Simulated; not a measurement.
# EuMg, a composed functional: a self-consistent calculation at fixed positions

Program: an electronic-structure code (development build), plane waves with its own PAW datasets. The system is an isolated atom, molecule or cluster in a periodic box.

## Input

Lengths are in Å, energies in eV and positions fractional. Keys for the starting density, mixing and convergence are left out.

```yaml
crystal:
  lattice:
    - [11.212585, 0.0, 0.0]
    - [0.0, 12.458904, 0.0]
    - [0.0, 0.0, 10.787236]
  atoms:
    - { symbol: Eu, position: [0.531562, 0.551387, 0.619873] }
    - { symbol: Mg, position: [0.61335, 0.32165, 0.650351] }
kpoints:
  mp_grid: { grid: [1, 1, 1], shift: [0.0, 0.0, 0.0] }
magnetization:
  spin_polarized: false
scf:
  occupations: { method: fermi_dirac, width: 0.0145 }
  lower_state_search: "off"
hamiltonian:
  pseudopotentials: { kind: paw }
  xc: { exchange: rpbe, correlation: pbe }
basis:
  ecutwfc: 420
```

## Result

- Free energy: -10692.8743 eV per cell, -5346.4371 eV per atom (its zero depends on the PAW datasets)
- Energy extrapolated to zero smearing: -10692.8607 eV per cell
- Valence electrons: 27
- k-points at the start of the run: 1
- Spin: not polarised

Electrons near each atom are the smooth valence density's integral over a sphere (radii in Å: Eu 1.40, Mg 1.40). The spheres may overlap, only waves up to 11 Å⁻¹ are summed, and the values aren't ionic charges.

| Atom | Electrons |
|---|---|
| Eu 1 | 14.68 |
| Mg 2 | 8.79 |

Long-wave Fourier components of the smooth valence density, as its integral over the cell times exp(-iG·r), in electrons:

| h k l | d, Å | Re | Im |
|---|---|---|---|
| 0 1 0 | 12.459 | -19.5 | -3.52 |
| 1 0 0 | 11.213 | -23.0 | 9.43 |
| 0 0 1 | 10.787 | -17.2 | 18.7 |
| 1 1 0 | 8.334 | 21.9 | -3.90 |
| 1 -1 0 | 8.334 | 12.7 | -7.05 |
| 0 1 1 | 8.155 | 16.4 | -11.8 |
| 0 1 -1 | 8.155 | 9.43 | 14.5 |
| 1 0 1 | 7.774 | 7.96 | -21.5 |
| 1 0 -1 | 7.774 | 21.9 | 10.1 |
| 1 1 1 | 6.595 | -12.0 | 18.5 |
| 1 1 -1 | 6.595 | -16.1 | -12.2 |
| 1 -1 1 | 6.595 | -3.31 | 11.7 |
| 1 -1 -1 | 6.595 | -15.0 | -4.15 |
| 0 2 0 | 6.229 | 5.86 | -1.67 |

This state isn't known to be the ground state.
